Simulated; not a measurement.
# Cd2S4O10, r2SCAN: a self-consistent calculation at fixed positions

Program: an electronic-structure code (development build), plane waves with its own PAW datasets. The cell is a known structure type with other elements put in, then strained and with its atoms displaced. It was generated, and needn't be a real material.

## Input

Lengths are in Å, energies in eV and positions fractional. Keys for the starting density, mixing and convergence are left out.

```yaml
crystal:
  lattice:
    - [3.886726, 5.56952, 0.010015]
    - [3.924, -5.595944, -0.043361]
    - [2.89671, -0.034462, -5.163941]
  atoms:
    - { symbol: Cd, position: [0.587694, 0.406897, 0.73749] }
    - { symbol: Cd, position: [0.410897, 0.582567, 0.240723] }
    - { symbol: S, position: [0.27907, 0.986947, 0.391701] }
    - { symbol: S, position: [0.990355, 0.711237, 0.10674] }
    - { symbol: S, position: [0.715525, 0.994725, 0.619293] }
    - { symbol: S, position: [0.008986, 0.276213, 0.889935] }
    - { symbol: O, position: [0.478946, 0.921228, 0.284168] }
    - { symbol: O, position: [0.074826, 0.512722, 0.218557] }
    - { symbol: O, position: [0.536992, 0.097491, 0.73206] }
    - { symbol: O, position: [0.925882, 0.474331, 0.787606] }
    - { symbol: O, position: [0.410317, 0.274191, 0.172728] }
    - { symbol: O, position: [0.729428, 0.604793, 0.322432] }
    - { symbol: O, position: [0.599608, 0.731821, 0.824348] }
    - { symbol: O, position: [0.2775, 0.411734, 0.688213] }
    - { symbol: O, position: [0.071757, 0.898108, 0.25996] }
    - { symbol: O, position: [0.902646, 0.073698, 0.766203] }
kpoints:
  mp_grid: { grid: [3, 3, 4], shift: [0.0, 0.5, 0.0] }
magnetization:
  spin_polarized: false
scf:
  occupations: { method: cold, width: 0.0732 }
  lower_state_search: "off"
hamiltonian:
  pseudopotentials: { kind: paw }
  xc: r2scan
basis:
  ecutwfc: 500
```

## Result

- Free energy: -25834.7031 eV per cell, -1614.6689 eV per atom (its zero depends on the PAW datasets)
- Energy extrapolated to zero smearing: -25834.7031 eV per cell
- Valence electrons: 124
- k-points at the start of the run: 19
- Spin: not polarised

Electrons near each atom are the smooth valence density's integral over a sphere (radii in Å: Cd 1.40, S 1.32, O 0.95). The spheres may overlap, only waves up to 11 Å⁻¹ are summed, and the values aren't ionic charges.

| Atom | Electrons |
|---|---|
| Cd 1 | 18.82 |
| Cd 2 | 18.69 |
| S 3 | 6.24 |
| S 4 | 6.31 |
| S 5 | 6.48 |
| S 6 | 6.43 |
| O 7 | 5.74 |
| O 8 | 5.68 |
| O 9 | 5.74 |
| O 10 | 5.69 |
| O 11 | 5.68 |
| O 12 | 5.79 |
| O 13 | 5.81 |
| O 14 | 5.79 |
| O 15 | 5.69 |
| O 16 | 5.75 |

Long-wave Fourier components of the smooth valence density, as its integral over the cell times exp(-iG·r), in electrons:

| h k l | d, Å | Re | Im |
|---|---|---|---|
| 0 1 0 | 5.808 | -25.6 | -0.28 |
| 1 0 0 | 5.802 | -25.0 | 1.48 |
| 1 -1 0 | 5.582 | 11.7 | 0.10 |
| 0 0 1 | 5.151 | 1.19 | 0.48 |
| 0 1 1 | 5.074 | 23.5 | 0.70 |
| 1 0 1 | 5.028 | -22.0 | -1.41 |
| 1 1 1 | 3.836 | -2.67 | 1.39 |
| 1 -1 -1 | 3.804 | -4.22 | 3.24 |
| 1 -1 1 | 3.768 | 4.45 | 1.90 |
| 1 1 0 | 3.398 | 12.6 | 3.61 |
| 1 -2 0 | 3.266 | -3.72 | -1.44 |
| 2 -1 0 | 3.263 | -3.51 | 0.39 |
| 1 0 -1 | 3.241 | 29.9 | -0.06 |
| 0 1 -1 | 3.231 | -30.1 | -1.13 |

This state isn't known to be the ground state.
